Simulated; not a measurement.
# I2Sb2Se4Sc2, r2SCAN: a self-consistent calculation at fixed positions

Program: an electronic-structure code (development build), plane waves with its own PAW datasets. The cell is a known structure type with other elements put in, then strained and with its atoms displaced. It was generated, and needn't be a real material.

## Input

Lengths are in Å, energies in eV and positions fractional. Keys for the starting density, mixing and convergence are left out.

```yaml
crystal:
  lattice:
    - [-0.007285, 4.19781, -0.003318]
    - [6.943811, -2.110926, 0.00344]
    - [0.230708, 0.007902, -10.503409]
  atoms:
    - { symbol: I, position: [0.363605, 0.729917, 0.925999] }
    - { symbol: I, position: [0.63332, 0.26472, 0.079483] }
    - { symbol: Sb, position: [0.287107, 0.585269, 0.317082] }
    - { symbol: Sb, position: [0.689045, 0.411007, 0.682954] }
    - { symbol: Se, position: [0.073042, 0.144416, 0.744307] }
    - { symbol: Se, position: [0.924035, 0.851372, 0.254967] }
    - { symbol: Se, position: [0.349389, 0.712591, 0.557332] }
    - { symbol: Se, position: [0.642859, 0.274935, 0.449419] }
    - { symbol: Sc, position: [0.993545, 0.002681, 0.501437] }
    - { symbol: Sc, position: [0.996243, 0.99515, 0.004554] }
kpoints:
  mp_grid: { grid: [5, 3, 2], shift: [0.0, 0.5, 0.0] }
magnetization:
  spin_polarized: false
scf:
  occupations: { method: fermi_dirac }
  lower_state_search: "off"
hamiltonian:
  pseudopotentials: { kind: paw }
  xc: r2scan
basis:
  ecutwfc: 500
```

## Result

- Free energy: -54256.8853 eV per cell, -5425.6885 eV per atom (its zero depends on the PAW datasets)
- Energy extrapolated to zero smearing: -54256.7281 eV per cell
- Valence electrons: 150
- k-points at the start of the run: 16
- Spin: not polarised

Electrons near each atom are the smooth valence density's integral over a sphere (radii in Å: I 1.40, Sb 1.40, Se 1.40, Sc 1.40). The spheres may overlap, only waves up to 11 Å⁻¹ are summed, and the values aren't ionic charges.

| Atom | Electrons |
|---|---|
| I 1 | 15.13 |
| I 2 | 15.13 |
| Sb 3 | 12.83 |
| Sb 4 | 12.85 |
| Se 5 | 15.02 |
| Se 6 | 15.01 |
| Se 7 | 14.99 |
| Se 8 | 15.03 |
| Sc 9 | 9.28 |
| Sc 10 | 9.35 |

Long-wave Fourier components of the smooth valence density, as its integral over the cell times exp(-iG·r), in electrons:

| h k l | d, Å | Re | Im |
|---|---|---|---|
| 0 0 1 | 10.504 | -13.0 | -0.08 |
| 0 1 0 | 6.939 | 5.33 | -0.18 |
| 0 1 1 | 5.848 | 22.6 | 0.77 |
| 0 1 -1 | 5.732 | -1.34 | 1.54 |
| 0 0 2 | 5.252 | 11.1 | -2.26 |
| 0 1 2 | 4.232 | -7.90 | -0.41 |
| 0 1 -2 | 4.144 | 21.6 | 0.21 |
| 1 -1 0 | 4.022 | -0.62 | 0.34 |
| 1 0 0 | 4.014 | -0.40 | -0.32 |
| 1 -1 -1 | 3.762 | 9.33 | -1.34 |
| 1 0 1 | 3.759 | 9.94 | -1.18 |
| 1 -1 1 | 3.750 | -4.44 | 0.88 |
| 1 0 -1 | 3.740 | -6.25 | 1.20 |
| 0 0 3 | 3.501 | 11.5 | 0.25 |

This state isn't known to be the ground state.
